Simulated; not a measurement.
# K2Ge2O8H4, r2SCAN: a self-consistent calculation at fixed positions

Program: an electronic-structure code (development build), plane waves with its own PAW datasets. The cell is a known structure type with other elements put in, at an estimated volume. It was generated, and needn't be a real material.

## Input

Lengths are in Å, energies in eV and positions fractional. Keys for the starting density, mixing and convergence are left out.

```yaml
crystal:
  lattice:
    - [-3.682453, 3.682453, 3.454468]
    - [3.682453, -3.682453, 3.454468]
    - [3.682453, 3.682453, -3.454468]
  atoms:
    - { symbol: K, position: [0.5, 0.5, 0.0] }
    - { symbol: K, position: [0.25, 0.75, 0.5] }
    - { symbol: Ge, position: [0.0, 0.0, 0.0] }
    - { symbol: Ge, position: [0.75, 0.25, 0.5] }
    - { symbol: O, position: [0.22, 0.283, 0.225] }
    - { symbol: O, position: [0.717, 0.942, 0.937] }
    - { symbol: O, position: [0.058, 0.995, 0.775] }
    - { symbol: O, position: [0.005, 0.78, 0.063] }
    - { symbol: O, position: [0.53, 0.255, 0.563] }
    - { symbol: O, position: [0.033, 0.47, 0.725] }
    - { symbol: O, position: [0.692, 0.967, 0.437] }
    - { symbol: O, position: [0.745, 0.308, 0.275] }
    - { symbol: H, position: [0.375, 0.27, 0.395] }
    - { symbol: H, position: [0.73, 0.125, 0.105] }
    - { symbol: H, position: [0.875, 0.98, 0.605] }
    - { symbol: H, position: [0.02, 0.625, 0.895] }
kpoints:
  mp_grid: { grid: [4, 4, 4], shift: [0.5, 0.5, 0.5] }
magnetization:
  spin_polarized: false
scf:
  occupations: { method: fermi_dirac, width: 0.121 }
  lower_state_search: "off"
hamiltonian:
  pseudopotentials: { kind: paw }
  xc: r2scan
basis:
  ecutwfc: 500
```

## Result

- Free energy: -16294.6556 eV per cell, -1018.4160 eV per atom (its zero depends on the PAW datasets)
- Energy extrapolated to zero smearing: -16294.3743 eV per cell
- Valence electrons: 98
- k-points at the start of the run: 11
- Spin: not polarised

Electrons near each atom are the smooth valence density's integral over a sphere (radii in Å: K 1.40, Ge 1.40, O 0.95, H 0.66). The spheres may overlap, only waves up to 11 Å⁻¹ are summed, and the values aren't ionic charges.

| Atom | Electrons |
|---|---|
| K 1 | 7.84 |
| K 2 | 7.84 |
| Ge 3 | 18.43 |
| Ge 4 | 18.43 |
| O 5 | 5.97 |
| O 6 | 5.97 |
| O 7 | 5.97 |
| O 8 | 5.97 |
| O 9 | 5.97 |
| O 10 | 5.97 |
| O 11 | 5.97 |
| O 12 | 5.97 |
| H 13 | 0.75 |
| H 14 | 0.75 |
| H 15 | 0.75 |
| H 16 | 0.75 |

Long-wave Fourier components of the smooth valence density, as its integral over the cell times exp(-iG·r), in electrons:

| h k l | d, Å | Re | Im |
|---|---|---|---|
| 0 1 0 | 5.039 | 13.7 | -13.7 |
| 0 1 -1 | 5.039 | 13.7 | 13.7 |
| 1 0 0 | 5.039 | 13.7 | 13.7 |
| 1 0 -1 | 5.039 | 13.7 | -13.7 |
| 1 -1 1 | 3.683 | 37.3 | 0.00 |
| 1 -1 -1 | 3.683 | 37.3 | 0.00 |
| 0 1 1 | 2.973 | 0.87 | 15.9 |
| 0 1 -2 | 2.973 | 15.9 | -0.87 |
| 1 0 1 | 2.973 | 15.9 | -0.87 |
| 1 0 -2 | 2.973 | 0.87 | 15.9 |
| 1 -2 0 | 2.973 | 15.9 | -0.87 |
| 1 -2 1 | 2.973 | 0.87 | 15.9 |
| 2 -1 0 | 2.973 | 0.87 | -15.9 |
| 2 -1 -1 | 2.973 | 15.9 | 0.87 |

This state isn't known to be the ground state.
